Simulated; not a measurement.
# Pt2Sb2, r2SCANh: a self-consistent calculation at fixed positions

Program: an electronic-structure code (development build), plane waves with its own PAW datasets. The cell is strained, with displaced atoms. It was generated, and needn't be a real material.

## Input

Lengths are in Å, energies in eV and positions fractional. Keys for the starting density, mixing and convergence are left out.

```yaml
crystal:
  lattice:
    - [2.038479, 3.562286, 0.004929]
    - [-2.066096, 3.578231, -0.007147]
    - [0.015999, -0.001696, 5.47833]
  atoms:
    - { symbol: Pt, position: [0.973004, 0.944838, 0.988488] }
    - { symbol: Pt, position: [0.042719, 0.94611, 0.461374] }
    - { symbol: Sb, position: [0.364392, 0.348726, 0.260644] }
    - { symbol: Sb, position: [0.681518, 0.602228, 0.723772] }
kpoints:
  mp_grid: { grid: [3, 3, 2], shift: [0, 0, 0] }
magnetization:
  spin_polarized: false
scf:
  occupations: { method: fermi_dirac }
hamiltonian:
  pseudopotentials: { kind: paw }
  xc: r2scanh
basis:
  ecutwfc: 500
```

## Result

The hybrid ran on the mesh above. Its free energy and density were then corrected to a 5×5×4 mesh, by adding the change that an r2SCAN run showed between the two meshes.

- Free energy: -38069.9150 eV per cell, -9517.4787 eV per atom (its zero depends on the PAW datasets)
- Valence electrons: 66
- k-points at the start of the run: 10
- Spin: not polarised

Electrons near each atom are the smooth valence density's integral over a sphere (radii in Å: Pt 1.40, Sb 1.40). The spheres may overlap, only waves up to 11 Å⁻¹ are summed, and the values aren't ionic charges.

| Atom | Electrons |
|---|---|
| Pt 1 | 17.21 |
| Pt 2 | 17.39 |
| Sb 3 | 13.36 |
| Sb 4 | 13.15 |

Long-wave Fourier components of the smooth valence density, as its integral over the cell times exp(-iG·r), in electrons:

| h k l | d, Å | Re | Im |
|---|---|---|---|
| 0 0 1 | 5.478 | -2.42 | -2.72 |
| 0 1 0 | 3.570 | 9.72 | 6.29 |
| 1 1 0 | 3.570 | 18.9 | 7.02 |
| 1 0 0 | 3.547 | 13.5 | 0.36 |
| 0 1 -1 | 2.999 | 13.5 | 3.38 |
| 1 1 -1 | 2.992 | -17.5 | 7.20 |
| 1 1 1 | 2.990 | 16.2 | 3.75 |
| 0 1 1 | 2.984 | -9.97 | -3.81 |
| 1 0 1 | 2.984 | -13.8 | 4.19 |
| 1 0 -1 | 2.971 | 16.8 | 3.36 |
| 0 0 2 | 2.739 | 2.92 | 4.58 |
| 0 1 -2 | 2.179 | 21.1 | 0.82 |
| 1 1 -2 | 2.174 | 19.2 | -0.77 |
| 1 0 2 | 2.173 | 23.4 | 3.44 |

This state isn't known to be the ground state.
